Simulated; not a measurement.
# MgYb, PBE: a self-consistent calculation at fixed positions

Program: an electronic-structure code (development build), plane waves with its own PAW datasets. The system is an isolated atom, molecule or cluster in a periodic box.

## Input

Lengths are in Å, energies in eV and positions fractional. Keys for the starting density, mixing and convergence are left out.

```yaml
crystal:
  lattice:
    - [8.836433, 0.0, 0.0]
    - [0.0, 9.652897, 0.0]
    - [0.0, 0.0, 11.215901]
  atoms:
    - { symbol: Mg, position: [0.342655, 0.128333, 0.551357] }
    - { symbol: Yb, position: [0.203331, 0.111511, 0.791354] }
kpoints:
  mp_grid: { grid: [1, 1, 1], shift: [0.0, 0.0, 0.0] }
magnetization:
  spin_polarized: false
scf:
  occupations: { method: fermi_dirac }
  lower_state_search: "off"
hamiltonian:
  pseudopotentials: { kind: paw }
  xc: pbe
basis:
  ecutwfc: 420
```

## Result

- Free energy: -15715.3242 eV per cell, -7857.6621 eV per atom (its zero depends on the PAW datasets)
- Energy extrapolated to zero smearing: -15715.3138 eV per cell
- Valence electrons: 34
- k-points at the start of the run: 1
- Spin: not polarised

Electrons near each atom are the smooth valence density's integral over a sphere (radii in Å: Mg 1.40, Yb 1.40). The spheres may overlap, only waves up to 11 Å⁻¹ are summed, and the values aren't ionic charges.

| Atom | Electrons |
|---|---|
| Mg 1 | 8.80 |
| Yb 2 | 21.98 |

Long-wave Fourier components of the smooth valence density, as its integral over the cell times exp(-iG·r), in electrons:

| h k l | d, Å | Re | Im |
|---|---|---|---|
| 0 0 1 | 11.216 | -3.14 | 25.3 |
| 0 1 0 | 9.653 | 24.0 | -21.6 |
| 1 0 0 | 8.836 | 1.34 | -29.5 |
| 0 1 1 | 7.316 | 14.1 | 20.9 |
| 0 1 -1 | 7.316 | -17.5 | -15.6 |
| 1 0 1 | 6.941 | 29.0 | 6.39 |
| 1 0 -1 | 6.941 | -16.2 | -2.71 |
| 1 1 0 | 6.518 | -17.4 | -21.5 |
| 1 -1 0 | 6.518 | 20.1 | -20.6 |
| 1 1 1 | 5.635 | 25.2 | -14.2 |
| 1 1 -1 | 5.635 | -13.1 | 7.30 |
| 1 -1 1 | 5.635 | 16.4 | 22.8 |
| 1 -1 -1 | 5.635 | -11.1 | -12.4 |
| 0 0 2 | 5.608 | -11.2 | 5.22 |

This state isn't known to be the ground state.
